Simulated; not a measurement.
# Lu4Ru4B8, PBE: a self-consistent calculation at fixed positions

Program: an electronic-structure code (development build), plane waves with its own PAW datasets. The cell is disordered. It was generated, and needn't be a real material.

## Input

Lengths are in Å, energies in eV and positions fractional. Keys for the starting density, mixing and convergence are left out.

```yaml
crystal:
  lattice:
    - [7.151364, -1.366395, 0.691081]
    - [1.405814, 5.370779, -0.309003]
    - [-0.727628, -0.186652, 5.142166]
  atoms:
    - { symbol: Lu, position: [0.707722, 0.706182, 0.815703] }
    - { symbol: Lu, position: [0.332042, 0.970857, 0.83501] }
    - { symbol: Lu, position: [0.536625, 0.863159, 0.327488] }
    - { symbol: Lu, position: [0.89113, 0.289674, 0.060396] }
    - { symbol: Ru, position: [0.945231, 0.93404, 0.538171] }
    - { symbol: Ru, position: [0.034456, 0.819832, 0.072298] }
    - { symbol: Ru, position: [0.978319, 0.396298, 0.57824] }
    - { symbol: Ru, position: [0.62147, 0.343563, 0.425845] }
    - { symbol: B, position: [0.397583, 0.347537, 0.686627] }
    - { symbol: B, position: [0.378244, 0.592438, 0.011945] }
    - { symbol: B, position: [0.161134, 0.477442, 0.906497] }
    - { symbol: B, position: [0.223161, 0.496875, 0.244876] }
    - { symbol: B, position: [0.671692, 0.127964, 0.741831] }
    - { symbol: B, position: [0.216229, 0.947864, 0.394612] }
    - { symbol: B, position: [0.497796, 0.305302, 0.040849] }
    - { symbol: B, position: [0.322616, 0.203885, 0.29868] }
kpoints:
  mp_grid: { grid: [3, 3, 4], shift: [0.0, 0.0, 0.0] }
magnetization:
  spin_polarized: false
scf:
  occupations: { method: fermi_dirac }
  lower_state_search: "off"
hamiltonian:
  pseudopotentials: { kind: paw }
  xc: pbe
basis:
  ecutwfc: 420
```

## Result

- Free energy: -83685.3171 eV per cell, -5230.3323 eV per atom (its zero depends on the PAW datasets)
- Energy extrapolated to zero smearing: -83685.1282 eV per cell
- Valence electrons: 188
- k-points at the start of the run: 19
- Spin: not polarised

Electrons near each atom are the smooth valence density's integral over a sphere (radii in Å: Lu 1.40, Ru 1.40, B 1.15). The spheres may overlap, only waves up to 11 Å⁻¹ are summed, and the values aren't ionic charges.

| Atom | Electrons |
|---|---|
| Lu 1 | 23.31 |
| Lu 2 | 23.32 |
| Lu 3 | 23.27 |
| Lu 4 | 23.21 |
| Ru 5 | 15.22 |
| Ru 6 | 15.41 |
| Ru 7 | 15.22 |
| Ru 8 | 15.54 |
| B 9 | 2.74 |
| B 10 | 3.22 |
| B 11 | 3.13 |
| B 12 | 2.89 |
| B 13 | 2.83 |
| B 14 | 2.99 |
| B 15 | 2.99 |
| B 16 | 3.00 |

Long-wave Fourier components of the smooth valence density, as its integral over the cell times exp(-iG·r), in electrons:

| h k l | d, Å | Re | Im |
|---|---|---|---|
| 1 0 0 | 7.296 | 3.21 | 25.1 |
| 0 1 0 | 5.508 | 20.1 | 12.2 |
| 0 0 1 | 5.154 | 7.90 | 8.02 |
| 1 1 0 | 4.522 | -11.6 | -40.0 |
| 1 -1 0 | 4.279 | -15.2 | -4.15 |
| 1 0 -1 | 4.269 | 9.35 | -11.8 |
| 1 0 1 | 4.153 | 13.5 | -2.85 |
| 0 1 -1 | 4.018 | 10.9 | 3.79 |
| 2 0 0 | 3.648 | 21.2 | 11.7 |
| 1 1 -1 | 3.620 | -11.1 | 3.35 |
| 0 1 1 | 3.551 | -9.97 | 5.00 |
| 1 -1 1 | 3.427 | 10.5 | 10.9 |
| 1 1 1 | 3.215 | 13.3 | -31.7 |
| 1 -1 -1 | 3.172 | -24.1 | -20.8 |

This state isn't known to be the ground state.
